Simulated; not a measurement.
# Ga3TeO7, PBE: a self-consistent calculation at fixed positions

Program: an electronic-structure code (development build), plane waves with its own PAW datasets. The cell is a known structure type with other elements put in, at an estimated volume. It was generated, and needn't be a real material.

## Input

Lengths are in Å, energies in eV and positions fractional. Keys for the starting density, mixing and convergence are left out.

```yaml
crystal:
  lattice:
    - [4.136331, 2.388108, 2.352573]
    - [-4.136331, 2.388108, 2.352573]
    - [0.0, -4.776227, 2.352573]
  atoms:
    - { symbol: Ga, position: [0.54154, 0.15132, 0.54154] }
    - { symbol: Ga, position: [0.54154, 0.54154, 0.15132] }
    - { symbol: Ga, position: [0.15132, 0.54154, 0.54154] }
    - { symbol: Te, position: [0.0, 0.0, 0.0] }
    - { symbol: O, position: [0.234, 0.234, 0.234] }
    - { symbol: O, position: [0.3898, 0.7683, 0.3898] }
    - { symbol: O, position: [0.3898, 0.3898, 0.7683] }
    - { symbol: O, position: [0.7683, 0.3898, 0.3898] }
    - { symbol: O, position: [0.8332, 0.1523, 0.8332] }
    - { symbol: O, position: [0.8332, 0.8332, 0.1523] }
    - { symbol: O, position: [0.1523, 0.8332, 0.8332] }
kpoints:
  mp_grid: { grid: [4, 4, 4], shift: [0.0, 0.0, 0.0] }
magnetization:
  spin_polarized: false
scf:
  occupations: { method: methfessel_paxton, width: 0.0261 }
  lower_state_search: "off"
hamiltonian:
  pseudopotentials: { kind: paw }
  xc: pbe
basis:
  ecutwfc: 420
```

## Result

- Free energy: -22291.1091 eV per cell, -2026.4645 eV per atom (its zero depends on the PAW datasets)
- Energy extrapolated to zero smearing: -22291.1090 eV per cell
- Valence electrons: 97
- k-points at the start of the run: 13
- Spin: not polarised

Electrons near each atom are the smooth valence density's integral over a sphere (radii in Å: Ga 1.40, Te 1.40, O 0.95). The spheres may overlap, only waves up to 11 Å⁻¹ are summed, and the values aren't ionic charges.

| Atom | Electrons |
|---|---|
| Ga 1 | 12.50 |
| Ga 2 | 12.50 |
| Ga 3 | 12.50 |
| Te 4 | 18.55 |
| O 5 | 6.01 |
| O 6 | 5.68 |
| O 7 | 5.68 |
| O 8 | 5.68 |
| O 9 | 6.11 |
| O 10 | 6.11 |
| O 11 | 6.11 |

Long-wave Fourier components of the smooth valence density, as its integral over the cell times exp(-iG·r), in electrons:

| h k l | d, Å | Re | Im |
|---|---|---|---|
| 0 1 0 | 5.028 | -0.99 | -5.25 |
| 1 0 0 | 5.028 | -0.99 | -5.25 |
| 0 0 1 | 5.028 | -0.99 | -5.25 |
| 1 -1 0 | 4.136 | 9.46 | 0.00 |
| 0 1 -1 | 4.136 | 9.46 | 0.00 |
| 1 0 -1 | 4.136 | 9.46 | 0.00 |
| 1 1 -1 | 3.194 | 35.7 | -14.1 |
| 1 -1 1 | 3.194 | 35.7 | -14.1 |
| 1 -1 -1 | 3.194 | 35.7 | 14.1 |
| 1 1 0 | 3.166 | 19.5 | 13.4 |
| 0 1 1 | 3.166 | 19.5 | 13.4 |
| 1 0 1 | 3.166 | 19.5 | 13.4 |
| 2 -1 0 | 2.528 | 5.70 | 6.83 |
| 0 2 -1 | 2.528 | 5.70 | 6.83 |

This state isn't known to be the ground state.
